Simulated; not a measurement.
# AlCrSi, PBEsol: a self-consistent calculation at fixed positions

Program: an electronic-structure code (development build), plane waves with its own PAW datasets. The cell is a known structure type with other elements put in, then strained and with its atoms displaced. It was generated, and needn't be a real material.

## Input

Lengths are in Å, energies in eV and positions fractional. Keys for the starting density, mixing and convergence are left out.

```yaml
crystal:
  lattice:
    - [0.036662, 2.932565, 2.948954]
    - [2.904015, 0.005635, 2.979982]
    - [2.911523, 2.971101, -0.001874]
  atoms:
    - { symbol: Al, position: [0.989607, 0.97425, 0.965274] }
    - { symbol: Cr, position: [0.447328, 0.520782, 0.531175] }
    - { symbol: Si, position: [0.271798, 0.270732, 0.213229] }
kpoints:
  mp_grid: { grid: [5, 5, 5], shift: [0.0, 0.0, 0.0] }
magnetization:
  spin_polarized: false
scf:
  occupations: { method: fermi_dirac }
  lower_state_search: "off"
hamiltonian:
  pseudopotentials: { kind: paw }
  xc: pbesol
basis:
  ecutwfc: 420
```

## Result

- Free energy: -4493.8435 eV per cell, -1497.9478 eV per atom (its zero depends on the PAW datasets)
- Energy extrapolated to zero smearing: -4493.7812 eV per cell
- Valence electrons: 21
- k-points at the start of the run: 63
- Spin: not polarised

Electrons near each atom are the smooth valence density's integral over a sphere (radii in Å: Al 1.40, Cr 1.40, Si 1.40). The spheres may overlap, only waves up to 11 Å⁻¹ are summed, and the values aren't ionic charges.

| Atom | Electrons |
|---|---|
| Al 1 | 2.24 |
| Cr 2 | 13.39 |
| Si 3 | 3.72 |

Long-wave Fourier components of the smooth valence density, as its integral over the cell times exp(-iG·r), in electrons:

| h k l | d, Å | Re | Im |
|---|---|---|---|
| 0 0 1 | 3.406 | -8.83 | 0.78 |
| 1 1 1 | 3.404 | -9.39 | 1.85 |
| 0 1 0 | 3.394 | -9.50 | 0.03 |
| 1 0 0 | 3.347 | -9.01 | -4.69 |
| 1 1 0 | 2.965 | 8.52 | 2.32 |
| 1 0 1 | 2.949 | 8.56 | 1.29 |
| 0 1 1 | 2.889 | 7.98 | -2.92 |
| 0 1 -1 | 2.103 | 6.85 | 0.42 |
| 1 2 1 | 2.080 | 6.79 | -0.92 |
| 1 1 2 | 2.079 | 6.66 | -1.32 |
| 2 1 1 | 2.079 | 6.59 | 2.23 |
| 1 0 -1 | 2.059 | 5.79 | 3.39 |
| 1 -1 0 | 2.048 | 5.99 | 3.03 |
| 1 2 0 | 1.791 | -5.93 | -0.67 |

This state isn't known to be the ground state.
